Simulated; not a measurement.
# PbIn7Ni2La2, PBEsol +U: a self-consistent calculation at fixed positions

Program: an electronic-structure code (development build), plane waves with its own PAW datasets. The cell is a crystal's, with a point defect. It was generated, and needn't be a real material.

## Input

Lengths are in Å, energies in eV and positions fractional. Keys for the starting density, mixing and convergence are left out.

```yaml
crystal:
  lattice:
    - [4.380449, 0.024282, 0.044664]
    - [2.144459, -8.572584, -0.108168]
    - [-0.071959, -0.111552, -7.447272]
  atoms:
    - { symbol: Pb, position: [0.480758, 0.989091, 0.997165] }
    - { symbol: In, position: [0.483531, 0.976993, 0.51692] }
    - { symbol: Ni, position: [0.803474, 0.439008, 0.716133] }
    - { symbol: Ni, position: [0.219981, 0.559877, 0.239678] }
    - { symbol: In, position: [0.304996, 0.384274, 0.962707] }
    - { symbol: In, position: [0.685425, 0.623839, 0.437767] }
    - { symbol: In, position: [0.642387, 0.628997, 0.068162] }
    - { symbol: In, position: [0.275192, 0.388417, 0.555808] }
    - { symbol: La, position: [0.072376, 0.770554, 0.738577] }
    - { symbol: La, position: [0.951339, 0.215896, 0.270451] }
    - { symbol: In, position: [0.917613, 0.133556, 0.724416] }
    - { symbol: In, position: [0.037809, 0.858424, 0.254916] }
kpoints:
  mp_grid: { grid: [4, 2, 3], shift: [0.0, 0.5, 0.0] }
magnetization:
  spin_polarized: false
scf:
  occupations: { method: fermi_dirac }
  lower_state_search: "off"
hamiltonian:
  pseudopotentials: { kind: paw }
  xc: pbesol
  hubbard: { projectors: atomic, sites: [{ species: Ni, l: d, u_eff: 6.24 }] }
basis:
  ecutwfc: 420
```

## Result

- Free energy: -74364.9640 eV per cell, -6197.0803 eV per atom (its zero depends on the PAW datasets)
- Energy extrapolated to zero smearing: -74364.8867 eV per cell
- Valence electrons: 163
- k-points at the start of the run: 12
- Spin: not polarised

Electrons near each atom are the smooth valence density's integral over a sphere (radii in Å: Pb 1.40, In 1.40, Ni 1.38, La 1.40). The spheres may overlap, only waves up to 11 Å⁻¹ are summed, and the values aren't ionic charges.

| Atom | Electrons |
|---|---|
| Pb 1 | 12.10 |
| In 2 | 11.55 |
| Ni 3 | 17.77 |
| Ni 4 | 17.84 |
| In 5 | 11.49 |
| In 6 | 11.63 |
| In 7 | 11.60 |
| In 8 | 11.62 |
| La 9 | 8.22 |
| La 10 | 8.20 |
| In 11 | 11.52 |
| In 12 | 11.57 |

Eigenvalues of the Hubbard occupation matrices (for one spin):

- Ni 3 3d: 0.93 0.93 0.94 0.94 0.95
- Ni 4 3d: 0.93 0.93 0.94 0.95 0.95

Long-wave Fourier components of the smooth valence density, as its integral over the cell times exp(-iG·r), in electrons:

| h k l | d, Å | Re | Im |
|---|---|---|---|
| 0 1 0 | 8.581 | -23.8 | 4.42 |
| 0 0 1 | 7.444 | -5.58 | -1.54 |
| 0 1 1 | 5.708 | 24.7 | 4.78 |
| 0 1 -1 | 5.541 | -21.6 | -0.62 |
| 0 2 0 | 4.291 | 29.5 | 2.94 |
| 1 0 0 | 4.254 | 3.40 | -3.40 |
| 1 1 0 | 4.233 | -5.48 | -3.25 |
| 0 2 1 | 3.767 | -19.9 | -0.21 |
| 1 0 -1 | 3.736 | 13.0 | -8.12 |
| 0 0 2 | 3.722 | -11.9 | -13.6 |
| 1 1 -1 | 3.698 | -16.8 | 7.91 |
| 0 2 -1 | 3.670 | 18.2 | -4.45 |
| 1 1 1 | 3.662 | 18.0 | 3.43 |
| 1 0 1 | 3.652 | -27.0 | -3.79 |

This state isn't known to be the ground state.
